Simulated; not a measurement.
# Fe2Si2O6, PBE: a self-consistent calculation at fixed positions

Program: an electronic-structure code (development build), plane waves with its own PAW datasets. The cell is a slab in vacuum. It was generated, and needn't be a real material.

## Input

Lengths are in Å, energies in eV and positions fractional. Keys for the starting density, mixing and convergence are left out.

```yaml
crystal:
  lattice:
    - [2.47855, 0.0, 0.0]
    - [-0.071076, -5.7349, 0.0]
    - [0.0, 0.0, 14.052054]
  atoms:
    - { symbol: Fe, position: [0.979523, 0.15501, 0.240207] }
    - { symbol: Fe, position: [0.99881, 0.400578, 0.067372] }
    - { symbol: Si, position: [0.988628, 0.907824, 0.068788] }
    - { symbol: Si, position: [0.483691, 0.65692, 0.238324] }
    - { symbol: O, position: [0.971001, 0.559355, 0.307711] }
    - { symbol: O, position: [0.98864, 0.758624, 0.167341] }
    - { symbol: O, position: [0.492078, 0.409164, 0.182669] }
    - { symbol: O, position: [0.463043, 0.904831, 0.293722] }
    - { symbol: O, position: [0.485067, 0.075711, 0.10786] }
    - { symbol: O, position: [0.495299, 0.726959, 0.030712] }
kpoints:
  mp_grid: { grid: [7, 3, 1], shift: [0.5, 0.0, 0.0] }
magnetization:
  spin_polarized: false
scf:
  occupations: { method: fermi_dirac }
  lower_state_search: "off"
hamiltonian:
  pseudopotentials: { kind: paw }
  xc: pbe
basis:
  ecutwfc: 420
```

## Result

- Free energy: -13630.7757 eV per cell, -1363.0776 eV per atom (its zero depends on the PAW datasets)
- Energy extrapolated to zero smearing: -13630.5647 eV per cell
- Valence electrons: 76
- k-points at the start of the run: 11
- Spin: not polarised

Electrons near each atom are the smooth valence density's integral over a sphere (radii in Å: Fe 1.40, Si 1.40, O 0.95). The spheres may overlap, only waves up to 11 Å⁻¹ are summed, and the values aren't ionic charges.

| Atom | Electrons |
|---|---|
| Fe 1 | 15.86 |
| Fe 2 | 15.69 |
| Si 3 | 7.86 |
| Si 4 | 9.10 |
| O 5 | 5.90 |
| O 6 | 6.22 |
| O 7 | 5.92 |
| O 8 | 5.77 |
| O 9 | 6.02 |
| O 10 | 5.93 |

Long-wave Fourier components of the smooth valence density, as the integral over the cell of the density times exp(-iG·r), in electrons:

| h k l | d, Å | Re | Im |
|---|---|---|---|
| 0 0 1 | 14.052 | 30.9 | -54.0 |
| 0 0 2 | 7.026 | -15.2 | -25.7 |
| 0 1 0 | 5.735 | -3.76 | -5.70 |
| 0 1 1 | 5.310 | -12.2 | -4.68 |
| 0 1 -1 | 5.310 | -0.41 | -2.31 |
| 0 0 3 | 4.684 | 1.99 | 0.36 |
| 0 1 2 | 4.443 | -16.4 | 8.20 |
| 0 1 -2 | 4.443 | -2.42 | 0.52 |
| 0 1 3 | 3.628 | -2.43 | 16.4 |
| 0 1 -3 | 3.628 | -5.12 | -4.42 |
| 0 0 4 | 3.513 | 10.4 | -15.7 |
| 0 1 4 | 2.996 | 4.54 | 2.77 |
| 0 1 -4 | 2.996 | 3.65 | -9.11 |
| 0 2 0 | 2.867 | -0.06 | 0.97 |

This state isn't known to be the ground state. Spin polarisation was switched off, and a magnetic state may lie much lower.
